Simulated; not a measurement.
# In2Bi4Se8Br2Ir, a composed functional: a self-consistent calculation at fixed positions

Program: an electronic-structure code (development build), plane waves with its own PAW datasets. The cell is a crystal's, with a point defect. It was generated, and needn't be a real material.

## Input

Lengths are in Å, energies in eV and positions fractional. Keys for the starting density, mixing and convergence are left out.

```yaml
crystal:
  lattice:
    - [-0.00058, 4.153951, 0.000856]
    - [10.527898, -2.078445, 0.001153]
    - [-4.827489, 2.075456, -10.654111]
  atoms:
    - { symbol: In, position: [0.841883, 0.114816, 0.438909] }
    - { symbol: In, position: [0.17459, 0.884859, 0.558392] }
    - { symbol: Bi, position: [0.206734, 0.306551, 0.905102] }
    - { symbol: Bi, position: [0.78435, 0.700235, 0.105817] }
    - { symbol: Bi, position: [0.549984, 0.327873, 0.227291] }
    - { symbol: Bi, position: [0.45498, 0.676915, 0.771596] }
    - { symbol: Se, position: [0.27783, 0.913541, 0.346506] }
    - { symbol: Se, position: [0.71237, 0.086267, 0.654209] }
    - { symbol: Se, position: [0.589925, 0.162627, 0.977703] }
    - { symbol: Se, position: [0.405873, 0.834844, 0.02458] }
    - { symbol: Se, position: [0.172983, 0.50466, 0.144867] }
    - { symbol: Se, position: [0.82163, 0.499662, 0.850748] }
    - { symbol: Se, position: [0.938655, 0.149763, 0.224062] }
    - { symbol: Se, position: [0.028548, 0.861047, 0.782241] }
    - { symbol: Br, position: [0.40158, 0.328785, 0.535113] }
    - { symbol: Br, position: [0.604021, 0.676365, 0.470957] }
    - { symbol: Ir, position: [0.037858, 0.50036, 0.487097], spin: 1.0 }
kpoints:
  mp_grid: { grid: [5, 2, 2], shift: [0.5, 0.0, 0.0] }
magnetization:
  spin_polarized: true
scf:
  occupations: { method: gaussian, width: 0.0882 }
hamiltonian:
  pseudopotentials: { kind: paw }
  xc: { exchange: { pbe: 0.56, slater: 0.44 }, correlation: pbe }
basis:
  ecutwfc: 420
```

## Result

- Free energy: -120436.3854 eV per cell, -7084.4933 eV per atom (its zero depends on the PAW datasets)
- Energy extrapolated to zero smearing: -120436.3814 eV per cell
- Valence electrons: 245
- k-points at the start of the run: 12
- Spin: collinear

Electrons near each atom are the smooth valence density's integral over a sphere (radii in Å: In 1.40, Bi 1.40, Se 1.40, Br 1.40, Ir 1.40). The spheres may overlap, only waves up to 11 Å⁻¹ are summed, and the values aren't ionic charges. The spin moments are the program's own, from other spheres that don't overlap.

| Atom | Electrons | Spin moment, μB |
|---|---|---|
| In 1 | 11.35 | 0.00 |
| In 2 | 11.36 | 0.01 |
| Bi 3 | 12.64 | 0.00 |
| Bi 4 | 12.61 | 0.00 |
| Bi 5 | 12.69 | -0.01 |
| Bi 6 | 12.66 | 0.00 |
| Se 7 | 14.92 | 0.01 |
| Se 8 | 14.90 | 0.01 |
| Se 9 | 14.91 | 0.00 |
| Se 10 | 14.91 | 0.00 |
| Se 11 | 14.92 | 0.00 |
| Se 12 | 14.87 | 0.00 |
| Se 13 | 14.93 | 0.00 |
| Se 14 | 14.90 | 0.01 |
| Br 15 | 5.98 | 0.04 |
| Br 16 | 6.01 | 0.04 |
| Ir 17 | 15.50 | 0.82 |

Long-wave Fourier components of the smooth valence density, as its integral over the cell times exp(-iG·r), in electrons:

| h k l | d, Å | Re | Im |
|---|---|---|---|
| 0 0 1 | 10.654 | 12.1 | -2.04 |
| 0 1 0 | 9.589 | 4.72 | 0.44 |
| 0 1 -1 | 9.283 | 0.52 | -1.71 |
| 0 1 1 | 6.001 | -34.5 | 1.64 |
| 0 1 -2 | 5.778 | -9.67 | 0.68 |
| 0 0 2 | 5.327 | 6.68 | 2.01 |
| 0 2 -1 | 5.259 | -29.8 | -0.59 |
| 0 2 0 | 4.794 | 0.61 | 0.80 |
| 0 2 -2 | 4.641 | 16.3 | -2.75 |
| 1 -1 1 | 4.054 | 12.8 | 1.08 |
| 1 0 0 | 4.054 | 9.51 | -0.66 |
| 0 1 2 | 4.007 | 4.32 | -1.14 |
| 1 -1 0 | 3.926 | -30.2 | 4.16 |
| 1 0 1 | 3.925 | -29.1 | 1.63 |

This state isn't known to be the ground state.
